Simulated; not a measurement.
# K4Mg4F12, r2SCAN: a self-consistent calculation at fixed positions

Program: an electronic-structure code (development build), plane waves with its own PAW datasets. The cell is disordered. It was generated, and needn't be a real material.

## Input

Lengths are in Å, energies in eV and positions fractional. Keys for the starting density, mixing and convergence are left out.

```yaml
crystal:
  lattice:
    - [6.421783, 0.499578, -0.387502]
    - [1.473116, 6.586942, -0.171199]
    - [0.080179, 0.199944, 6.828559]
  atoms:
    - { symbol: K, position: [0.841621, 0.436463, 0.523424] }
    - { symbol: K, position: [0.321297, 0.43419, 0.314865] }
    - { symbol: K, position: [0.933762, 0.241636, 0.080875] }
    - { symbol: K, position: [0.571384, 0.930884, 0.384478] }
    - { symbol: Mg, position: [0.734353, 0.772177, 0.992053] }
    - { symbol: Mg, position: [0.493063, 0.161993, 0.969767] }
    - { symbol: Mg, position: [0.194946, 0.052135, 0.742941] }
    - { symbol: Mg, position: [0.14854, 0.755546, 0.986057] }
    - { symbol: F, position: [0.954282, 0.699617, 0.324658] }
    - { symbol: F, position: [0.19934, 0.415432, 0.949938] }
    - { symbol: F, position: [0.720712, 0.509943, 0.852083] }
    - { symbol: F, position: [0.175117, 0.815175, 0.335442] }
    - { symbol: F, position: [0.318425, 0.657411, 0.607071] }
    - { symbol: F, position: [0.525036, 0.878309, 0.739688] }
    - { symbol: F, position: [0.670453, 0.297024, 0.787314] }
    - { symbol: F, position: [0.966499, 0.876753, 0.717405] }
    - { symbol: F, position: [0.482471, 0.543916, 0.779694] }
    - { symbol: F, position: [0.934376, 0.926891, 0.260253] }
    - { symbol: F, position: [0.343624, 0.385668, 0.741926] }
    - { symbol: F, position: [0.068575, 0.745628, 0.529136] }
kpoints:
  mp_grid: { grid: [3, 3, 3], shift: [0.5, 0.0, 0.0] }
magnetization:
  spin_polarized: false
scf:
  occupations: { method: fermi_dirac, width: 0.0874 }
  lower_state_search: "off"
hamiltonian:
  pseudopotentials: { kind: paw }
  xc: r2scan
basis:
  ecutwfc: 500
```

## Result

- Free energy: -23562.2208 eV per cell, -1178.1110 eV per atom (its zero depends on the PAW datasets)
- Energy extrapolated to zero smearing: -23562.1577 eV per cell
- Valence electrons: 160
- k-points at the start of the run: 14
- Spin: not polarised

Electrons near each atom are the smooth valence density's integral over a sphere (radii in Å: K 1.40, Mg 1.40, F 0.96). The spheres may overlap, only waves up to 11 Å⁻¹ are summed, and the values aren't ionic charges.

| Atom | Electrons |
|---|---|
| K 1 | 7.90 |
| K 2 | 7.94 |
| K 3 | 7.99 |
| K 4 | 7.92 |
| Mg 5 | 9.05 |
| Mg 6 | 9.15 |
| Mg 7 | 8.93 |
| Mg 8 | 8.86 |
| F 9 | 6.90 |
| F 10 | 6.79 |
| F 11 | 6.91 |
| F 12 | 6.86 |
| F 13 | 6.76 |
| F 14 | 6.75 |
| F 15 | 6.88 |
| F 16 | 6.75 |
| F 17 | 6.86 |
| F 18 | 6.88 |
| F 19 | 6.83 |
| F 20 | 6.87 |

Long-wave Fourier components of the smooth valence density, as its integral over the cell times exp(-iG·r), in electrons:

| h k l | d, Å | Re | Im |
|---|---|---|---|
| 0 0 1 | 6.823 | 9.31 | 24.7 |
| 0 1 0 | 6.452 | -5.18 | 21.8 |
| 1 0 0 | 6.160 | 5.54 | -9.02 |
| 1 1 0 | 5.304 | 10.6 | 21.6 |
| 0 1 1 | 4.736 | 9.27 | -25.6 |
| 1 0 -1 | 4.690 | -9.26 | 28.4 |
| 0 1 -1 | 4.641 | -8.25 | -6.58 |
| 1 0 1 | 4.463 | -2.98 | -14.9 |
| 1 1 -1 | 4.242 | -22.5 | -8.22 |
| 1 1 1 | 4.135 | 5.67 | 8.63 |
| 1 -1 0 | 3.916 | 3.10 | -14.8 |
| 1 -1 -1 | 3.463 | 2.00 | -5.60 |
| 0 0 2 | 3.412 | -10.4 | 20.1 |
| 1 -1 1 | 3.333 | 15.5 | 9.09 |

This state isn't known to be the ground state.
